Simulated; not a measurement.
# Fe4Sb2, r2SCAN: a self-consistent calculation at fixed positions

Program: an electronic-structure code (development build), plane waves with its own PAW datasets. The cell is a known structure type with other elements put in, at an estimated volume. It was generated, and needn't be a real material.

## Input

Lengths are in Å, energies in eV and positions fractional. Keys for the starting density, mixing and convergence are left out.

```yaml
crystal:
  lattice:
    - [3.764306, 0.0, 0.0]
    - [0.0, 3.764306, 0.0]
    - [0.0, 0.0, 6.199118]
  atoms:
    - { symbol: Fe, position: [0.0, 0.0, 0.0] }
    - { symbol: Fe, position: [0.5, 0.5, 0.0] }
    - { symbol: Fe, position: [0.0, 0.5, 0.33] }
    - { symbol: Fe, position: [0.5, 0.0, 0.67] }
    - { symbol: Sb, position: [0.0, 0.5, 0.735] }
    - { symbol: Sb, position: [0.5, 0.0, 0.265] }
kpoints:
  mp_grid: { grid: [5, 5, 3], shift: [0.5, 0.5, 0.5] }
magnetization:
  spin_polarized: false
scf:
  occupations: { method: fermi_dirac }
  lower_state_search: "off"
hamiltonian:
  pseudopotentials: { kind: paw }
  xc: r2scan
basis:
  ecutwfc: 500
```

## Result

- Free energy: -30936.9726 eV per cell, -5156.1621 eV per atom (its zero depends on the PAW datasets)
- Energy extrapolated to zero smearing: -30936.7633 eV per cell
- Valence electrons: 94
- k-points at the start of the run: 12
- Spin: not polarised

Electrons near each atom are the smooth valence density's integral over a sphere (radii in Å: Fe 1.40, Sb 1.40). The spheres may overlap, only waves up to 11 Å⁻¹ are summed, and the values aren't ionic charges.

| Atom | Electrons |
|---|---|
| Fe 1 | 16.14 |
| Fe 2 | 16.14 |
| Fe 3 | 15.72 |
| Fe 4 | 15.72 |
| Sb 5 | 13.56 |
| Sb 6 | 13.56 |

Long-wave Fourier components of the smooth valence density, as its integral over the cell times exp(-iG·r), in electrons:

| h k l | d, Å | Re | Im |
|---|---|---|---|
| 0 0 1 | 6.199 | 12.8 | 0.00 |
| 0 1 1 | 3.218 | 0.00 | 2.23 |
| 0 1 -1 | 3.218 | 0.00 | -2.23 |
| 1 0 1 | 3.218 | 0.00 | -2.23 |
| 1 0 -1 | 3.218 | 0.00 | 2.23 |
| 0 0 2 | 3.100 | -6.96 | 0.00 |
| 1 1 0 | 2.662 | -16.0 | 0.00 |
| 1 -1 0 | 2.662 | -16.0 | 0.00 |
| 1 1 1 | 2.446 | 31.0 | 0.00 |
| 1 1 -1 | 2.446 | 31.0 | 0.00 |
| 1 -1 1 | 2.446 | 31.0 | 0.00 |
| 1 -1 -1 | 2.446 | 31.0 | 0.00 |
| 0 1 2 | 2.393 | 0.00 | -13.9 |
| 0 1 -2 | 2.393 | 0.00 | 13.9 |

This state isn't known to be the ground state.
